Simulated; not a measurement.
# ZrPt3Mg2Si2Br, a composed functional: a self-consistent calculation at fixed positions

Program: an electronic-structure code (development build), plane waves with its own PAW datasets. The cell is a stack of two films. It was generated, and needn't be a real material.

## Input

Lengths are in Å, energies in eV and positions fractional. Keys for the starting density, mixing and convergence are left out.

```yaml
crystal:
  lattice:
    - [4.039446, 0.003358, -0.029063]
    - [0.003358, 4.018313, 0.01461]
    - [-0.076334, 0.038373, 10.754278]
  atoms:
    - { symbol: Zr, position: [0.967564, 0.591212, 0.09009] }
    - { symbol: Pt, position: [0.964298, 0.085972, 0.246349] }
    - { symbol: Pt, position: [0.444364, 0.566824, 0.232304] }
    - { symbol: Pt, position: [0.448633, 0.092054, 0.077182] }
    - { symbol: Mg, position: [0.226198, 0.084493, 0.877509] }
    - { symbol: Mg, position: [0.692576, 0.57655, 0.865535] }
    - { symbol: Si, position: [0.71597, 0.093426, 0.734502] }
    - { symbol: Si, position: [0.694828, 0.086922, 0.467339] }
    - { symbol: Br, position: [0.167752, 0.589791, 0.595199] }
kpoints:
  mp_grid: { grid: [5, 5, 2], shift: [0.0, 0.0, 0.5] }
magnetization:
  spin_polarized: false
scf:
  occupations: { method: fermi_dirac }
  lower_state_search: "off"
hamiltonian:
  pseudopotentials: { kind: paw }
  xc: { exchange: { pbe: 0.49, rpw86: 0.51 }, correlation: pbesol }
basis:
  ecutwfc: 420
```

## Result

- Free energy: -49902.0278 eV per cell, -5544.6698 eV per atom (its zero depends on the PAW datasets)
- Energy extrapolated to zero smearing: -49901.9374 eV per cell
- Valence electrons: 101
- k-points at the start of the run: 25
- Spin: not polarised

Electrons near each atom are the smooth valence density's integral over a sphere (radii in Å: Zr 1.40, Pt 1.40, Mg 1.40, Si 1.40, Br 1.40). The spheres may overlap, only waves up to 11 Å⁻¹ are summed, and the values aren't ionic charges.

| Atom | Electrons |
|---|---|
| Zr 1 | 10.51 |
| Pt 2 | 17.14 |
| Pt 3 | 17.22 |
| Pt 4 | 17.34 |
| Mg 5 | 9.50 |
| Mg 6 | 9.32 |
| Si 7 | 3.23 |
| Si 8 | 2.71 |
| Br 9 | 5.99 |

Long-wave Fourier components of the smooth valence density, as its integral over the cell times exp(-iG·r), in electrons:

| h k l | d, Å | Re | Im |
|---|---|---|---|
| 0 0 1 | 10.753 | 31.1 | -28.0 |
| 0 0 2 | 5.377 | -16.5 | -12.1 |
| 1 0 0 | 4.039 | -5.17 | -4.82 |
| 0 1 0 | 4.018 | 3.42 | -4.70 |
| 1 0 -1 | 3.799 | -5.65 | -3.10 |
| 0 1 1 | 3.773 | 2.02 | -5.93 |
| 1 0 1 | 3.764 | -10.1 | -1.47 |
| 0 1 -1 | 3.755 | 7.66 | -1.58 |
| 0 0 3 | 3.584 | -15.8 | 16.0 |
| 1 0 -2 | 3.252 | 1.63 | -4.84 |
| 0 1 2 | 3.230 | 4.35 | 0.99 |
| 0 1 -2 | 3.208 | 2.62 | -2.05 |
| 1 0 2 | 3.207 | -8.51 | -0.46 |
| 1 1 0 | 2.851 | 2.09 | -8.33 |

This state isn't known to be the ground state.
